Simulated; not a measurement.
# CaF6Ti, PBE: a self-consistent calculation at fixed positions

Program: an electronic-structure code (development build), plane waves with its own PAW datasets. The cell is strained, with displaced atoms. It was generated, and needn't be a real material.

## Input

Lengths are in Å, energies in eV and positions fractional. Keys for the starting density, mixing and convergence are left out.

```yaml
crystal:
  lattice:
    - [2.929215, 1.750749, 4.751027]
    - [-2.887878, 1.739126, 4.729823]
    - [-2.918612, -5.170078, -0.035547]
  atoms:
    - { symbol: Ca, position: [0.992251, 0.514143, 0.502269] }
    - { symbol: F, position: [0.491479, 0.685419, 0.267595] }
    - { symbol: F, position: [0.977738, 0.217942, 0.727146] }
    - { symbol: F, position: [0.940721, 0.233615, 0.239389] }
    - { symbol: F, position: [0.51128, 0.287313, 0.773275] }
    - { symbol: F, position: [0.035239, 0.786262, 0.757852] }
    - { symbol: F, position: [0.063645, 0.767208, 0.288913] }
    - { symbol: Ti, position: [0.991895, 0.989834, 0.003383] }
kpoints:
  mp_grid: { grid: [5, 4, 4], shift: [0.0, 0.0, 0.0] }
magnetization:
  spin_polarized: false
scf:
  occupations: { method: cold, width: 0.0334 }
  lower_state_search: "off"
hamiltonian:
  pseudopotentials: { kind: paw }
  xc: pbe
basis:
  ecutwfc: 420
```

## Result

- Free energy: -9177.1825 eV per cell, -1147.1478 eV per atom (its zero depends on the PAW datasets)
- Energy extrapolated to zero smearing: -9177.1825 eV per cell
- Valence electrons: 64
- k-points at the start of the run: 42
- Spin: not polarised

Electrons near each atom are the smooth valence density's integral over a sphere (radii in Å: Ca 1.40, F 0.96, Ti 1.40). The spheres may overlap, only waves up to 11 Å⁻¹ are summed, and the values aren't ionic charges.

| Atom | Electrons |
|---|---|
| Ca 1 | 8.71 |
| F 2 | 6.70 |
| F 3 | 6.68 |
| F 4 | 6.69 |
| F 5 | 6.70 |
| F 6 | 6.72 |
| F 7 | 6.71 |
| Ti 8 | 11.34 |

Long-wave Fourier components of the smooth valence density, as its integral over the cell times exp(-iG·r), in electrons:

| h k l | d, Å | Re | Im |
|---|---|---|---|
| 0 0 1 | 4.838 | 0.10 | 0.01 |
| 1 0 -1 | 4.797 | 0.10 | -0.07 |
| 0 1 0 | 4.764 | 1.67 | 0.76 |
| 1 1 0 | 4.732 | 17.5 | 1.22 |
| 1 1 -1 | 4.195 | 26.3 | 3.84 |
| 1 0 0 | 4.123 | 26.7 | 0.22 |
| 0 1 1 | 4.108 | 26.7 | -0.24 |
| 1 0 -2 | 2.968 | 1.47 | 3.45 |
| 0 1 -1 | 2.958 | 2.21 | -3.88 |
| 2 1 -1 | 2.924 | 1.55 | 1.69 |
| 1 1 1 | 2.912 | 1.80 | -0.53 |
| 1 -1 -1 | 2.909 | 1.85 | -2.19 |
| 1 2 0 | 2.903 | 2.66 | 2.62 |
| 1 1 -2 | 2.545 | -5.76 | -0.04 |

This state isn't known to be the ground state.
